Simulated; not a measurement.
# Si4Er2C4, a composed functional: a self-consistent calculation at fixed positions

Program: an electronic-structure code (development build), plane waves with its own PAW datasets. The cell is a known structure type with other elements put in, at an estimated volume. It was generated, and needn't be a real material.

## Input

Lengths are in Å, energies in eV and positions fractional. Keys for the starting density, mixing and convergence are left out.

```yaml
crystal:
  lattice:
    - [5.886946, 0.0, 0.0]
    - [0.0, 5.886946, 0.0]
    - [0.0, 0.0, 3.870798]
  atoms:
    - { symbol: Si, position: [0.3624, 0.8624, 0.5] }
    - { symbol: Si, position: [0.1376, 0.3624, 0.5] }
    - { symbol: Si, position: [0.6376, 0.1376, 0.5] }
    - { symbol: Si, position: [0.8624, 0.6376, 0.5] }
    - { symbol: Er, position: [0.0, 0.0, 0.0] }
    - { symbol: Er, position: [0.5, 0.5, 0.0] }
    - { symbol: C, position: [0.1619, 0.6619, 0.5] }
    - { symbol: C, position: [0.3381, 0.1619, 0.5] }
    - { symbol: C, position: [0.8381, 0.3381, 0.5] }
    - { symbol: C, position: [0.6619, 0.8381, 0.5] }
kpoints:
  mp_grid: { grid: [3, 3, 5], shift: [0.0, 0.0, 0.0] }
magnetization:
  spin_polarized: false
scf:
  occupations: { method: fermi_dirac }
  lower_state_search: standard
hamiltonian:
  pseudopotentials: { kind: paw }
  xc: { exchange: r2scan, correlation: pbe }
basis:
  ecutwfc: 500
```

## Result

- Free energy: -27750.1418 eV per cell, -2775.0142 eV per atom (its zero depends on the PAW datasets)
- Energy extrapolated to zero smearing: -27749.8050 eV per cell
- Valence electrons: 76
- k-points at the start of the run: 23 (the crystal's symmetry wasn't imposed)
- Spin: not polarised

Electrons near each atom are the smooth valence density's integral over a sphere (radii in Å: Si 1.40, Er 1.40, C 1.06). The spheres may overlap, only waves up to 11 Å⁻¹ are summed, and the values aren't ionic charges.

| Atom | Electrons |
|---|---|
| Si 1 | 5.16 |
| Si 2 | 5.16 |
| Si 3 | 5.16 |
| Si 4 | 5.16 |
| Er 5 | 20.10 |
| Er 6 | 20.10 |
| C 7 | 4.40 |
| C 8 | 4.40 |
| C 9 | 4.40 |
| C 10 | 4.40 |

Long-wave Fourier components of the smooth valence density, as its integral over the cell times exp(-iG·r), in electrons:

| h k l | d, Å | Re | Im |
|---|---|---|---|
| 1 1 0 | 4.163 | 27.5 | 0.00 |
| 1 -1 0 | 4.163 | 27.5 | 0.00 |
| 0 0 1 | 3.871 | 14.5 | 0.00 |
| 0 1 1 | 3.234 | 0.02 | 0.00 |
| 1 0 1 | 3.234 | -0.02 | 0.00 |
| 0 2 0 | 2.943 | 23.6 | 0.00 |
| 2 0 0 | 2.943 | 23.6 | 0.00 |
| 1 1 1 | 2.835 | 32.1 | 0.00 |
| 1 1 -1 | 2.835 | 32.2 | 0.00 |
| 1 -1 1 | 2.835 | 32.2 | 0.00 |
| 1 -1 -1 | 2.835 | 32.2 | 0.00 |
| 1 2 0 | 2.633 | -4.49 | 0.00 |
| 1 -2 0 | 2.633 | 4.49 | 0.00 |
| 2 1 0 | 2.633 | 4.49 | 0.00 |

This state isn't known to be the ground state.
